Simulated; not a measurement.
# Ni2Ti4O8, PBE +U: a self-consistent calculation at fixed positions

Program: an electronic-structure code (development build), plane waves with its own PAW datasets. The cell is a known structure type with other elements put in, at an estimated volume. It was generated, and needn't be a real material.

## Input

Lengths are in Å, energies in eV and positions fractional. Keys for the starting density, mixing and convergence are left out.

```yaml
crystal:
  lattice:
    - [0.0, 4.22040228, 4.22040228]
    - [4.22040228, 0.0, 4.22040228]
    - [4.22040228, 4.22040228, 0.0]
  atoms:
    - { symbol: Ni, position: [0.125, 0.125, 0.125] }
    - { symbol: Ni, position: [0.875, 0.875, 0.875] }
    - { symbol: Ti, position: [0.5, 0.5, 0.5] }
    - { symbol: Ti, position: [0.0, 0.5, 0.5] }
    - { symbol: Ti, position: [0.5, 0.5, 0.0] }
    - { symbol: Ti, position: [0.5, 0.0, 0.5] }
    - { symbol: O, position: [0.2617, 0.2617, 0.2617] }
    - { symbol: O, position: [0.2851, 0.7383, 0.7383] }
    - { symbol: O, position: [0.2617, 0.2617, 0.7149] }
    - { symbol: O, position: [0.7383, 0.2851, 0.7383] }
    - { symbol: O, position: [0.7149, 0.2617, 0.2617] }
    - { symbol: O, position: [0.7383, 0.7383, 0.7383] }
    - { symbol: O, position: [0.2617, 0.7149, 0.2617] }
    - { symbol: O, position: [0.7383, 0.7383, 0.2851] }
kpoints:
  mp_grid: { grid: [4, 4, 4], shift: [0.0, 0.0, 0.0] }
magnetization:
  spin_polarized: true
scf:
  occupations: { method: fermi_dirac }
hamiltonian:
  pseudopotentials: { kind: paw }
  xc: pbe
  hubbard:
    projectors: all-electron-ortho-atomic
    sites:
      - { species: Ti, l: d, u_eff: 3.94 }
      - { species: O, l: p, u_eff: 1.92 }
basis:
  ecutwfc: 420
```

## Result

- Free energy: -26211.0883 eV per cell, -1872.2206 eV per atom (its zero depends on the PAW datasets)
- Energy extrapolated to zero smearing: -26210.9649 eV per cell
- Valence electrons: 132
- k-points at the start of the run: 36 (the crystal's symmetry wasn't imposed)
- Spin: collinear
- Total spin moment of the cell: about 0.0 μB

Electrons near each atom are the smooth valence density's integral over a sphere (radii in Å: Ni 1.38, Ti 1.40, O 0.95). The spheres may overlap, only waves up to 11 Å⁻¹ are summed, and the values aren't ionic charges. The spin moments are the program's own, from other spheres that don't overlap.

| Atom | Electrons | Spin moment, μB |
|---|---|---|
| Ni 1 | 17.65 | 1.32 |
| Ni 2 | 17.65 | 1.32 |
| Ti 3 | 11.64 | -0.61 |
| Ti 4 | 11.64 | -0.61 |
| Ti 5 | 11.64 | -0.60 |
| Ti 6 | 11.64 | -0.60 |
| O 7 | 5.82 | 0.06 |
| O 8 | 5.82 | 0.06 |
| O 9 | 5.82 | 0.07 |
| O 10 | 5.83 | 0.06 |
| O 11 | 5.82 | 0.06 |
| O 12 | 5.82 | 0.06 |
| O 13 | 5.83 | 0.06 |
| O 14 | 5.82 | 0.07 |

Long-wave Fourier components of the smooth valence density, as its integral over the cell times exp(-iG·r), in electrons:

| h k l | d, Å | Re | Im |
|---|---|---|---|
| 0 0 1 | 4.873 | -1.33 | 0.00 |
| 0 1 0 | 4.873 | -1.36 | 0.00 |
| 1 0 0 | 4.873 | -1.34 | 0.00 |
| 1 1 1 | 4.873 | 1.35 | 0.00 |
| 0 1 1 | 4.220 | -0.03 | 0.00 |
| 1 0 1 | 4.220 | 0.03 | 0.00 |
| 1 1 0 | 4.220 | -0.03 | 0.00 |
| 0 1 -1 | 2.984 | 27.9 | 0.00 |
| 1 0 -1 | 2.984 | 27.9 | 0.00 |
| 1 1 2 | 2.984 | -27.9 | 0.00 |
| 1 -1 0 | 2.984 | 27.9 | 0.00 |
| 1 2 1 | 2.984 | -27.9 | 0.00 |
| 2 1 1 | 2.984 | -27.9 | 0.00 |
| 0 1 2 | 2.545 | -28.6 | 0.00 |

This state isn't known to be the ground state.
